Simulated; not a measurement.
# BNCSF2H2, a composed functional: a self-consistent calculation at fixed positions

Program: an electronic-structure code (development build), plane waves with its own PAW datasets. The system is an isolated atom, molecule or cluster in a periodic box.

## Input

Lengths are in Å, energies in eV and positions fractional. Keys for the starting density, mixing and convergence are left out.

```yaml
crystal:
  lattice:
    - [10.454961, 0.0, 0.0]
    - [0.0, 11.951653, 0.0]
    - [0.0, 0.0, 11.881076]
  atoms:
    - { symbol: B, position: [0.447632821, 0.534104413, 0.539334248] }
    - { symbol: "N", position: [0.402426176, 0.534267261, 0.40644] }
    - { symbol: C, position: [0.539487209, 0.426660336, 0.578112265] }
    - { symbol: S, position: [0.399545678, 0.650488998, 0.351587212] }
    - { symbol: F, position: [0.407985256, 0.610283438, 0.614413275] }
    - { symbol: F, position: [0.450089501, 0.349511002, 0.621605997] }
    - { symbol: H, position: [0.595489519, 0.460422367, 0.648412788] }
    - { symbol: H, position: [0.600454322, 0.408081626, 0.514545954] }
kpoints:
  mp_grid: { grid: [1, 1, 1], shift: [0, 0, 0] }
magnetization:
  spin_polarized: false
scf:
  occupations: { method: fermi_dirac, width: 0.0232 }
hamiltonian:
  pseudopotentials: { kind: paw }
  xc:
    exchange: pbe
    correlation: pbe
    exx: [{ coeff: 0.287, omega: 0.44 }, { coeff: 0.123 }]
basis:
  ecutwfc: 420
```

## Result

- Free energy: -3338.8471 eV per cell, -417.3559 eV per atom (its zero depends on the PAW datasets)
- Valence electrons: 34
- k-points at the start of the run: 1
- Spin: not polarised

Electrons near each atom are the smooth valence density's integral over a sphere (radii in Å: B 1.15, N 1.02, C 1.06, S 1.32, F 0.96, H 0.66). The spheres may overlap, only waves up to 11 Å⁻¹ are summed, and the values aren't ionic charges.

| Atom | Electrons |
|---|---|
| B 1 | 4.05 |
| N 2 | 5.06 |
| C 3 | 4.73 |
| S 4 | 5.82 |
| F 5 | 6.84 |
| F 6 | 6.81 |
| H 7 | 0.88 |
| H 8 | 0.98 |

Long-wave Fourier components of the smooth valence density, as its integral over the cell times exp(-iG·r), in electrons:

| h k l | d, Å | Re | Im |
|---|---|---|---|
| 0 1 0 | 11.952 | -25.3 | 2.49 |
| 0 0 1 | 11.881 | -25.2 | 5.43 |
| 1 0 0 | 10.455 | -28.6 | -11.0 |
| 0 1 1 | 8.426 | 25.0 | -5.11 |
| 0 1 -1 | 8.426 | 13.3 | 2.88 |
| 1 1 0 | 7.869 | 26.0 | 6.73 |
| 1 -1 0 | 7.869 | 16.5 | 8.67 |
| 1 0 1 | 7.849 | 20.5 | 2.04 |
| 1 0 -1 | 7.849 | 22.1 | 13.2 |
| 1 1 1 | 6.561 | -23.7 | -2.74 |
| 1 1 -1 | 6.561 | -15.2 | -7.84 |
| 1 -1 1 | 6.561 | -7.07 | -0.17 |
| 1 -1 -1 | 6.561 | -18.8 | -11.2 |
| 0 2 0 | 5.976 | 6.92 | -3.55 |

This state isn't known to be the ground state.
